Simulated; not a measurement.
# Au5Sn2S7Mn2Nb2F12, PBE +U: a self-consistent calculation at fixed positions

Program: an electronic-structure code (development build), plane waves with its own PAW datasets. The cell is a stack of two films. It was generated, and needn't be a real material.

## Input

Lengths are in Å, energies in eV and positions fractional. Keys for the starting density, mixing and convergence are left out.

```yaml
crystal:
  lattice:
    - [5.484049, 0.030618, -0.056321]
    - [-2.710556, 5.715912, 0.100566]
    - [-0.19112, 0.239067, 18.769806]
  atoms:
    - { symbol: Au, position: [0.33088, 0.444707, 0.24615] }
    - { symbol: Au, position: [0.220818, 0.221835, 0.476992] }
    - { symbol: Au, position: [0.424038, 0.650616, 0.014241] }
    - { symbol: Au, position: [0.019853, 0.845296, 0.172233] }
    - { symbol: Au, position: [0.60407, 0.996956, 0.320092] }
    - { symbol: Sn, position: [0.956697, 0.62516, 0.382976] }
    - { symbol: Sn, position: [0.727712, 0.19436, 0.092188] }
    - { symbol: S, position: [0.632678, 0.540829, 0.502731] }
    - { symbol: S, position: [0.743402, 0.752158, 0.276185] }
    - { symbol: S, position: [0.414534, 0.113006, 0.211857] }
    - { symbol: S, position: [0.021175, 0.322998, 0.353706] }
    - { symbol: S, position: [0.175284, 0.537676, 0.130433] }
    - { symbol: S, position: [0.361671, 0.960291, 0.430143] }
    - { symbol: S, position: [0.835545, 0.902195, 0.048016] }
    - { symbol: Mn, position: [0.553927, 0.325781, 0.742651], spin: -4.5 }
    - { symbol: Mn, position: [0.926246, 0.035198, 0.958736], spin: 4.5 }
    - { symbol: Nb, position: [0.869641, 0.965301, 0.642229], spin: -1.0 }
    - { symbol: Nb, position: [0.220866, 0.682062, 0.85757], spin: -1.0 }
    - { symbol: F, position: [0.14193, 0.124183, 0.711131] }
    - { symbol: F, position: [0.530079, 0.831134, 0.926205] }
    - { symbol: F, position: [0.139425, 0.295554, 0.594051] }
    - { symbol: F, position: [0.494096, 0.994974, 0.798924] }
    - { symbol: F, position: [0.68657, 0.176197, 0.673085] }
    - { symbol: F, position: [0.057675, 0.918206, 0.88012] }
    - { symbol: F, position: [0.615799, 0.826817, 0.567943] }
    - { symbol: F, position: [0.997296, 0.555451, 0.784308] }
    - { symbol: F, position: [0.65891, 0.644182, 0.689967] }
    - { symbol: F, position: [0.000914, 0.371486, 0.901553] }
    - { symbol: F, position: [0.071262, 0.759539, 0.610406] }
    - { symbol: F, position: [0.421198, 0.482931, 0.819985] }
kpoints:
  mp_grid: { grid: [4, 3, 1], shift: [0.0, 0.5, 0.5] }
magnetization:
  spin_polarized: true
scf:
  occupations: { method: fermi_dirac }
hamiltonian:
  pseudopotentials: { kind: paw }
  xc: pbe
  hubbard:
    projectors: all-electron-ortho-atomic
    sites: [{ species: Mn, l: d, u_eff: 1.27 }]
basis:
  ecutwfc: 420
```

## Result

- Free energy: -110710.5229 eV per cell, -3690.3508 eV per atom (its zero depends on the PAW datasets)
- Energy extrapolated to zero smearing: -110710.3270 eV per cell
- Valence electrons: 305
- k-points at the start of the run: 7
- Spin: collinear

Electrons near each atom are the smooth valence density's integral over a sphere (radii in Å: Au 1.40, Sn 1.40, S 1.32, Mn 1.40, Nb 1.40, F 0.96). The spheres may overlap, only waves up to 11 Å⁻¹ are summed, and the values aren't ionic charges. The spin moments are the program's own, from other spheres that don't overlap.

| Atom | Electrons | Spin moment, μB |
|---|---|---|
| Au 1 | 17.93 | -0.02 |
| Au 2 | 17.83 | -0.02 |
| Au 3 | 18.12 | 0.04 |
| Au 4 | 17.98 | 0.00 |
| Au 5 | 18.10 | -0.02 |
| Sn 6 | 12.37 | 0.00 |
| Sn 7 | 12.22 | 0.02 |
| S 8 | 5.11 | -0.03 |
| S 9 | 5.68 | -0.01 |
| S 10 | 5.49 | 0.00 |
| S 11 | 5.55 | -0.01 |
| S 12 | 5.32 | 0.02 |
| S 13 | 5.37 | -0.01 |
| S 14 | 6.32 | 0.01 |
| Mn 15 | 14.05 | -4.02 |
| Mn 16 | 14.97 | 3.23 |
| Nb 17 | 11.50 | -0.23 |
| Nb 18 | 11.80 | -0.39 |
| F 19 | 6.76 | -0.02 |
| F 20 | 6.84 | 0.03 |
| F 21 | 6.64 | 0.00 |
| F 22 | 6.68 | -0.03 |
| F 23 | 6.73 | -0.04 |
| F 24 | 6.73 | 0.02 |
| F 25 | 6.70 | 0.00 |
| F 26 | 6.79 | -0.01 |
| F 27 | 6.72 | -0.03 |
| F 28 | 6.73 | -0.01 |
| F 29 | 6.61 | -0.01 |
| F 30 | 6.71 | -0.04 |

Long-wave Fourier components of the smooth valence density, as its integral over the cell times exp(-iG·r), in electrons:

| h k l | d, Å | Re | Im |
|---|---|---|---|
| 0 0 1 | 18.762 | 10.1 | 2.67 |
| 0 0 2 | 9.381 | -19.2 | 5.65 |
| 0 0 3 | 6.254 | 11.5 | 7.15 |
| 0 1 0 | 5.730 | 16.0 | 10.1 |
| 0 1 1 | 5.519 | 6.43 | 21.8 |
| 0 1 -1 | 5.441 | -7.02 | 27.5 |
| 1 0 0 | 4.968 | 3.73 | -7.76 |
| 0 1 2 | 4.946 | 6.41 | -1.49 |
| 1 -1 0 | 4.924 | 21.6 | 28.5 |
| 0 1 -2 | 4.835 | 18.1 | 18.1 |
| 1 0 -1 | 4.812 | 5.34 | 2.32 |
| 1 -1 -1 | 4.798 | -21.5 | 22.1 |
| 1 0 1 | 4.794 | -5.82 | 0.66 |
| 1 -1 1 | 4.729 | -9.51 | 29.7 |

This state isn't known to be the ground state.
